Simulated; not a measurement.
# Tl3Y3Mg3, PBE: a self-consistent calculation at fixed positions

Program: an electronic-structure code (development build), plane waves with its own PAW datasets. The cell is disordered. It was generated, and needn't be a real material.

## Input

Lengths are in Å, energies in eV and positions fractional. Keys for the starting density, mixing and convergence are left out.

```yaml
crystal:
  lattice:
    - [6.209902, 1.34277, -0.392172]
    - [0.124716, 6.179917, 0.491947]
    - [0.35243, -0.166753, 5.896704]
  atoms:
    - { symbol: Tl, position: [0.542007, 0.988599, 0.980458] }
    - { symbol: Tl, position: [0.186598, 0.924974, 0.275497] }
    - { symbol: "Y", position: [0.585841, 0.413429, 0.199719] }
    - { symbol: "Y", position: [0.085338, 0.346907, 0.964625] }
    - { symbol: "Y", position: [0.389026, 0.643307, 0.698616] }
    - { symbol: Tl, position: [0.835414, 0.098022, 0.673498] }
    - { symbol: Mg, position: [0.700568, 0.814857, 0.39665] }
    - { symbol: Mg, position: [0.391588, 0.156937, 0.558336] }
    - { symbol: Mg, position: [0.998686, 0.427277, 0.45781] }
kpoints:
  mp_grid: { grid: [3, 3, 3], shift: [0.5, 0.0, 0.5] }
magnetization:
  spin_polarized: false
scf:
  occupations: { method: fermi_dirac }
  lower_state_search: "off"
hamiltonian:
  pseudopotentials: { kind: paw }
  xc: pbe
basis:
  ecutwfc: 420
```

## Result

- Free energy: -51647.3163 eV per cell, -5738.5907 eV per atom (its zero depends on the PAW datasets)
- Energy extrapolated to zero smearing: -51647.1786 eV per cell
- Valence electrons: 102
- k-points at the start of the run: 14
- Spin: not polarised

Electrons near each atom are the smooth valence density's integral over a sphere (radii in Å: Tl 1.40, Y 1.40, Mg 1.40). The spheres may overlap, only waves up to 11 Å⁻¹ are summed, and the values aren't ionic charges.

| Atom | Electrons |
|---|---|
| Tl 1 | 11.54 |
| Tl 2 | 11.41 |
| Y 3 | 8.94 |
| Y 4 | 8.94 |
| Y 5 | 8.92 |
| Tl 6 | 11.47 |
| Mg 7 | 9.14 |
| Mg 8 | 9.23 |
| Mg 9 | 9.13 |

Long-wave Fourier components of the smooth valence density, as the integral over the cell of the density times exp(-iG·r), in electrons:

| h k l | d, Å | Re | Im |
|---|---|---|---|
| 1 0 0 | 6.201 | -8.32 | -0.56 |
| 0 1 0 | 6.032 | 11.9 | -8.68 |
| 0 0 1 | 5.900 | -11.5 | -2.40 |
| 1 1 0 | 4.914 | -8.72 | -5.81 |
| 0 1 1 | 4.341 | 7.51 | -0.46 |
| 1 0 -1 | 4.321 | -5.24 | -1.03 |
| 1 0 1 | 4.229 | -6.12 | -3.67 |
| 0 1 -1 | 4.105 | -6.94 | -4.28 |
| 1 -1 0 | 3.906 | -7.39 | 11.2 |
| 1 1 1 | 3.829 | -7.25 | 1.10 |
| 1 1 -1 | 3.724 | 9.27 | -2.44 |
| 1 -1 -1 | 3.334 | 15.1 | 7.32 |
| 1 -1 1 | 3.185 | -23.6 | -2.62 |
| 2 0 0 | 3.100 | 6.63 | -3.59 |

This state isn't known to be the ground state.
